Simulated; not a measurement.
# O3PbTi, a composed functional: a self-consistent calculation at fixed positions

Program: an electronic-structure code (development build), plane waves with its own PAW datasets. The cell is strained, with displaced atoms. It was generated, and needn't be a real material.

## Input

Lengths are in Å, energies in eV and positions fractional. Keys for the starting density, mixing and convergence are left out.

```yaml
crystal:
  lattice:
    - [4.00043808, 0.00082813, -0.00010417]
    - [0.00082813, 4.00060505, 6.832e-05]
    - [-0.00011034, 7.236e-05, 4.23712095]
  atoms:
    - { symbol: O, position: [0.50653706, 0.00425236, 0.6105912] }
    - { symbol: O, position: [0.00299288, 0.50006221, 0.61696334] }
    - { symbol: O, position: [0.49357037, 0.49929367, 0.12369299] }
    - { symbol: Pb, position: [0.00337585, 0.00357171, 0.99501281] }
    - { symbol: Ti, position: [0.50300168, 0.49893298, 0.52698406] }
kpoints:
  mp_grid: { grid: [3, 3, 3], shift: [0, 0, 0] }
magnetization:
  spin_polarized: false
scf:
  occupations: { method: fermi_dirac }
hamiltonian:
  pseudopotentials: { kind: paw }
  xc:
    exchange: pbe
    correlation: pbe
    exx: { coeff: 0.109, omega: 0.131 }
basis:
  ecutwfc: 420
```

## Result

The hybrid ran on the mesh above. Its free energy and density were then corrected to a 5×5×4 mesh, by adding the change that a PBE run showed between the two meshes.

- Free energy: -16113.3772 eV per cell, -3222.6754 eV per atom (its zero depends on the PAW datasets)
- Valence electrons: 44
- k-points at the start of the run: 14
- Spin: not polarised

Electrons near each atom are the smooth valence density's integral over a sphere (radii in Å: O 0.95, Pb 1.40, Ti 1.40). The spheres may overlap, only waves up to 11 Å⁻¹ are summed, and the values aren't ionic charges.

| Atom | Electrons |
|---|---|
| O 1 | 5.68 |
| O 2 | 5.68 |
| O 3 | 5.72 |
| Pb 4 | 11.77 |
| Ti 5 | 11.90 |

Long-wave Fourier components of the smooth valence density, as the integral over the cell of the density times exp(-iG·r), in electrons:

| h k l | d, Å | Re | Im |
|---|---|---|---|
| 0 0 1 | 4.237 | -3.22 | 4.97 |
| 0 1 0 | 4.001 | -4.33 | -0.43 |
| 1 0 0 | 4.000 | -4.32 | -0.13 |
| 0 1 1 | 2.909 | 10.9 | 1.98 |
| 1 0 -1 | 2.909 | 11.3 | -2.77 |
| 0 1 -1 | 2.909 | 10.8 | -2.05 |
| 1 0 1 | 2.909 | 10.8 | 1.80 |
| 1 1 0 | 2.829 | 9.44 | 0.19 |
| 1 -1 0 | 2.828 | 9.44 | 0.13 |
| 1 1 -1 | 2.353 | 8.16 | 6.06 |
| 1 1 1 | 2.353 | 8.02 | -6.66 |
| 1 -1 -1 | 2.352 | 8.05 | 6.52 |
| 1 -1 1 | 2.352 | 8.14 | -6.20 |
| 0 0 2 | 2.119 | 10.5 | -11.2 |

This state isn't known to be the ground state.
